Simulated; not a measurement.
# Al4O6, a composed functional: a self-consistent calculation at fixed positions

Program: an electronic-structure code (development build), plane waves with its own PAW datasets. The cell is a slab in vacuum. It was generated, and needn't be a real material.

## Input

Lengths are in Å, energies in eV and positions fractional. Keys for the starting density, mixing and convergence are left out.

```yaml
crystal:
  lattice:
    - [4.920877, 0.0, 0.0]
    - [-2.410471, -4.593701, 0.0]
    - [0.0, 0.0, 15.037827]
  atoms:
    - { symbol: Al, position: [0.521206, 0.941888, 0.11383] }
    - { symbol: Al, position: [0.232615, 0.382614, 0.064919] }
    - { symbol: Al, position: [0.915355, 0.758119, 0.189763] }
    - { symbol: Al, position: [0.200008, 0.329056, 0.243352] }
    - { symbol: O, position: [0.584432, 0.741454, 0.013208] }
    - { symbol: O, position: [0.466523, 0.582551, 0.167805] }
    - { symbol: O, position: [0.066605, 0.653032, 0.092501] }
    - { symbol: O, position: [0.496042, 0.206392, 0.038742] }
    - { symbol: O, position: [0.945233, 0.120373, 0.139742] }
    - { symbol: O, position: [0.350861, 0.016199, 0.22283] }
kpoints:
  mp_grid: { grid: [4, 4, 1], shift: [0.0, 0.0, 0.0] }
magnetization:
  spin_polarized: false
scf:
  occupations: { method: fermi_dirac }
  lower_state_search: "off"
hamiltonian:
  pseudopotentials: { kind: paw }
  xc: { exchange: r2scan, correlation: pbesol }
basis:
  ecutwfc: 500
```

## Result

- Free energy: -5592.0439 eV per cell, -559.2044 eV per atom (its zero depends on the PAW datasets)
- Energy extrapolated to zero smearing: -5591.9474 eV per cell
- Valence electrons: 48
- k-points at the start of the run: 10
- Spin: not polarised

Electrons near each atom are the smooth valence density's integral over a sphere (radii in Å: Al 1.40, O 0.95). The spheres may overlap, only waves up to 11 Å⁻¹ are summed, and the values aren't ionic charges.

| Atom | Electrons |
|---|---|
| Al 1 | 3.64 |
| Al 2 | 3.13 |
| Al 3 | 2.80 |
| Al 4 | 2.64 |
| O 5 | 5.52 |
| O 6 | 5.93 |
| O 7 | 5.77 |
| O 8 | 5.63 |
| O 9 | 5.92 |
| O 10 | 5.71 |

Long-wave Fourier components of the smooth valence density, as its integral over the cell times exp(-iG·r), in electrons:

| h k l | d, Å | Re | Im |
|---|---|---|---|
| 0 0 1 | 15.038 | 30.3 | -28.9 |
| 0 0 2 | 7.519 | 1.82 | -27.0 |
| 0 0 3 | 5.013 | -6.44 | -8.80 |
| 0 1 0 | 4.594 | 2.55 | 2.89 |
| 0 1 1 | 4.393 | 0.18 | 0.25 |
| 0 1 -1 | 4.393 | -0.76 | 5.84 |
| 1 0 0 | 4.357 | -8.26 | -4.86 |
| 1 -1 0 | 4.318 | 1.48 | 1.28 |
| 1 0 1 | 4.185 | -11.9 | 2.19 |
| 1 0 -1 | 4.185 | -0.12 | -2.24 |
| 1 -1 1 | 4.150 | 1.38 | 0.97 |
| 1 -1 -1 | 4.150 | 0.52 | 2.38 |
| 0 1 2 | 3.920 | -2.01 | 2.45 |
| 0 1 -2 | 3.920 | -4.87 | 1.97 |

This state isn't known to be the ground state.
